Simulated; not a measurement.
# Ho2BaCoO5, PBE +U: a self-consistent calculation at fixed positions

Program: an electronic-structure code (development build), plane waves with its own PAW datasets. The cell is a known structure type with other elements put in, then strained and with its atoms displaced. It was generated, and needn't be a real material.

## Input

Lengths are in Å, energies in eV and positions fractional. Keys for the starting density, mixing and convergence are left out.

```yaml
crystal:
  lattice:
    - [4.7e-05, 5.637748, -0.013184]
    - [3.634933, 3.1e-05, 0.018121]
    - [1.79029, 2.831852, -5.621228]
  atoms:
    - { symbol: Ho, position: [0.197224, 0.718885, 0.596009], spin: 4.0 }
    - { symbol: Ho, position: [0.801448, 0.311891, 0.399068], spin: 4.0 }
    - { symbol: Ba, position: [0.508375, 0.516563, 0.991257] }
    - { symbol: Co, position: [0.007681, 0.957612, 0.01565], spin: 3.0 }
    - { symbol: O, position: [0.400771, 0.165591, 0.689762] }
    - { symbol: O, position: [0.916351, 0.157785, 0.702989] }
    - { symbol: O, position: [0.620358, 0.861575, 0.298055] }
    - { symbol: O, position: [0.095802, 0.843786, 0.316746] }
    - { symbol: O, position: [0.99547, 0.501625, 0.994363] }
kpoints:
  mp_grid: { grid: [4, 5, 3], shift: [0.5, 0.5, 0.5] }
magnetization:
  spin_polarized: true
scf:
  occupations: { method: fermi_dirac }
hamiltonian:
  pseudopotentials: { kind: paw }
  xc: pbe
  hubbard:
    projectors: all-electron-ortho-atomic
    sites:
      - { species: Co, l: d, u_eff: 6.23 }
      - { species: Ho, l: f, u_eff: 2.94 }
basis:
  ecutwfc: 420
```

## Result

- Free energy: -36559.1442 eV per cell, -4062.1271 eV per atom (its zero depends on the PAW datasets)
- Energy extrapolated to zero smearing: -36559.1441 eV per cell
- Valence electrons: 99
- k-points at the start of the run: 30
- Spin: collinear
- Total spin moment of the cell: about 11.0 μB

Electrons near each atom are the smooth valence density's integral over a sphere (radii in Å: Ho 1.40, Ba 1.40, Co 1.39, O 0.95). The spheres may overlap, only waves up to 11 Å⁻¹ are summed, and the values aren't ionic charges. The spin moments are the program's own, from other spheres that don't overlap.

| Atom | Electrons | Spin moment, μB |
|---|---|---|
| Ho 1 | 19.19 | 3.88 |
| Ho 2 | 19.12 | 3.90 |
| Ba 3 | 7.41 | 0.00 |
| Co 4 | 17.42 | 2.32 |
| O 5 | 5.71 | 0.05 |
| O 6 | 5.71 | 0.05 |
| O 7 | 5.72 | 0.05 |
| O 8 | 5.75 | 0.05 |
| O 9 | 5.94 | 0.08 |

Long-wave Fourier components of the smooth valence density, as its integral over the cell times exp(-iG·r), in electrons:

| h k l | d, Å | Re | Im |
|---|---|---|---|
| 0 0 1 | 5.623 | -9.11 | -1.24 |
| 1 0 1 | 5.049 | 24.5 | -1.01 |
| 1 0 0 | 5.031 | 25.9 | 0.05 |
| 0 1 0 | 3.469 | 6.28 | 4.32 |
| 0 1 1 | 3.449 | 5.95 | 2.43 |
| 1 0 2 | 3.128 | -9.46 | -3.16 |
| 1 0 -1 | 3.115 | -10.1 | 1.65 |
| 1 1 1 | 3.055 | -14.6 | 2.88 |
| 1 -1 0 | 3.055 | -15.5 | -6.62 |
| 2 0 1 | 2.819 | 27.7 | 0.54 |
| 0 0 2 | 2.812 | 14.2 | -1.18 |
| 1 -1 1 | 2.696 | 29.8 | -1.16 |
| 1 1 0 | 2.691 | 29.9 | 1.09 |
| 1 1 2 | 2.678 | 30.2 | -0.74 |

This state isn't known to be the ground state. An open f shell has many self-consistent states, and a run often ends in a higher one.
